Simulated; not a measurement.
# Sc3Ge6, r2SCAN with spin-orbit coupling: a self-consistent calculation at fixed positions

Program: an electronic-structure code (development build), plane waves with its own PAW datasets. The cell is a known structure type with other elements put in, at an estimated volume. It was generated, and needn't be a real material.

## Input

Lengths are in Å, energies in eV and positions fractional. Keys for the starting density, mixing and convergence are left out.

```yaml
crystal:
  lattice:
    - [2.524428, 4.372437, 0.0]
    - [-2.524428, 4.372437, 0.0]
    - [0.0, 0.0, 6.937835]
  atoms:
    - { symbol: Sc, position: [0.5, 0.5, 0.5] }
    - { symbol: Sc, position: [0.5, 0.0, 0.83333] }
    - { symbol: Sc, position: [0.0, 0.5, 0.16667] }
    - { symbol: Ge, position: [0.15926, 0.15926, 0.5] }
    - { symbol: Ge, position: [0.84074, 0.31852, 0.83333] }
    - { symbol: Ge, position: [0.68148, 0.15926, 0.16667] }
    - { symbol: Ge, position: [0.84074, 0.84074, 0.5] }
    - { symbol: Ge, position: [0.15926, 0.68148, 0.83333] }
    - { symbol: Ge, position: [0.31852, 0.84074, 0.16667] }
kpoints:
  mp_grid: { grid: [4, 4, 3], shift: [0.0, 0.0, 0.5] }
magnetization:
  noncollinear: true
  spin_orbit: true
scf:
  occupations: { method: gaussian, width: 0.0783 }
hamiltonian:
  pseudopotentials: { kind: paw_fr }
  xc: r2scan
basis:
  ecutwfc: 500
```

## Result

- Free energy: -32224.0438 eV per cell, -3580.4493 eV per atom (its zero depends on the PAW datasets)
- Energy extrapolated to zero smearing: -32224.0331 eV per cell
- Valence electrons: 117
- k-points at the start of the run: 8
- Spin: spinor wavefunctions, with every site's spin moment under 0.01 μB

Electrons near each atom are the smooth valence density's integral over a sphere (radii in Å: Sc 1.40, Ge 1.40). The spheres may overlap, only waves up to 11 Å⁻¹ are summed, and the values aren't ionic charges.

| Atom | Electrons |
|---|---|
| Sc 1 | 9.72 |
| Sc 2 | 9.72 |
| Sc 3 | 9.72 |
| Ge 4 | 13.07 |
| Ge 5 | 13.07 |
| Ge 6 | 13.07 |
| Ge 7 | 13.07 |
| Ge 8 | 13.07 |
| Ge 9 | 13.07 |

Long-wave Fourier components of the smooth valence density, as its integral over the cell times exp(-iG·r), in electrons:

| h k l | d, Å | Re | Im |
|---|---|---|---|
| 0 1 0 | 4.372 | 7.09 | 0.00 |
| 1 0 0 | 4.372 | 7.09 | 0.00 |
| 1 1 0 | 4.372 | 7.09 | 0.00 |
| 0 1 1 | 3.699 | -2.88 | -4.99 |
| 0 1 -1 | 3.699 | -2.88 | 4.99 |
| 1 0 1 | 3.699 | -2.88 | 4.99 |
| 1 0 -1 | 3.699 | -2.88 | -4.99 |
| 1 1 1 | 3.699 | 5.76 | 0.00 |
| 1 1 -1 | 3.699 | 5.76 | 0.00 |
| 0 1 2 | 2.717 | 2.99 | -5.18 |
| 0 1 -2 | 2.717 | 2.99 | 5.18 |
| 1 0 2 | 2.717 | 2.99 | 5.18 |
| 1 0 -2 | 2.717 | 2.99 | -5.18 |
| 1 1 2 | 2.717 | -5.98 | 0.00 |

This state isn't known to be the ground state.
